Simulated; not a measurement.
# Ga2H2Sn2Ba2, PBE: a self-consistent calculation at fixed positions

Program: an electronic-structure code (development build), plane waves with its own PAW datasets. The cell is strained, with displaced atoms. It was generated, and needn't be a real material.

## Input

Lengths are in Å, energies in eV and positions fractional. Keys for the starting density, mixing and convergence are left out.

```yaml
crystal:
  lattice:
    - [7.167836, 3.771018, -0.040442]
    - [-2.515269, 3.989241, -0.03305]
    - [-0.004368, -0.047618, 5.285038]
  atoms:
    - { symbol: Ga, position: [0.336746, 0.001426, 0.594485] }
    - { symbol: Ga, position: [0.802059, 0.478663, 0.585308] }
    - { symbol: H, position: [0.338249, 9.2e-05, 0.889745] }
    - { symbol: H, position: [0.842206, 0.515175, 0.927152] }
    - { symbol: Sn, position: [0.197219, 0.510788, 0.44618] }
    - { symbol: Sn, position: [0.650843, 0.018732, 0.43707] }
    - { symbol: Ba, position: [0.004633, 0.011223, 0.019611] }
    - { symbol: Ba, position: [0.497827, 0.503239, 0.992423] }
kpoints:
  mp_grid: { grid: [3, 4, 4], shift: [0.5, 0.0, 0.0] }
magnetization:
  spin_polarized: false
scf:
  occupations: { method: fermi_dirac }
  lower_state_search: "off"
hamiltonian:
  pseudopotentials: { kind: paw }
  xc: pbe
basis:
  ecutwfc: 420
```

## Result

- Free energy: -31548.5033 eV per cell, -3943.5629 eV per atom (its zero depends on the PAW datasets)
- Energy extrapolated to zero smearing: -31548.4954 eV per cell
- Valence electrons: 76
- k-points at the start of the run: 26
- Spin: not polarised

Electrons near each atom are the smooth valence density's integral over a sphere (radii in Å: Ga 1.40, H 0.66, Sn 1.40, Ba 1.40). The spheres may overlap, only waves up to 11 Å⁻¹ are summed, and the values aren't ionic charges.

| Atom | Electrons |
|---|---|
| Ga 1 | 12.26 |
| Ga 2 | 11.97 |
| H 3 | 0.70 |
| H 4 | 0.64 |
| Sn 5 | 12.30 |
| Sn 6 | 12.37 |
| Ba 7 | 7.34 |
| Ba 8 | 7.38 |

Long-wave Fourier components of the smooth valence density, as its integral over the cell times exp(-iG·r), in electrons:

| h k l | d, Å | Re | Im |
|---|---|---|---|
| 1 0 0 | 8.074 | -5.71 | -0.97 |
| 0 0 1 | 5.284 | -25.7 | 4.32 |
| 0 1 0 | 4.701 | -0.03 | -2.33 |
| 1 0 -1 | 4.444 | 4.06 | 1.44 |
| 1 0 1 | 4.399 | 4.17 | -0.95 |
| 1 -1 0 | 4.208 | -11.2 | -2.34 |
| 2 0 0 | 4.037 | -14.6 | 1.02 |
| 1 1 0 | 3.931 | -5.82 | -2.31 |
| 0 1 -1 | 3.539 | -0.15 | 2.00 |
| 0 1 1 | 3.486 | 0.70 | 0.93 |
| 1 -1 1 | 3.304 | 38.8 | -2.45 |
| 1 -1 -1 | 3.280 | 8.68 | 1.82 |
| 2 0 -1 | 3.225 | 39.5 | 5.25 |
| 2 0 1 | 3.191 | 12.6 | -1.80 |

This state isn't known to be the ground state.
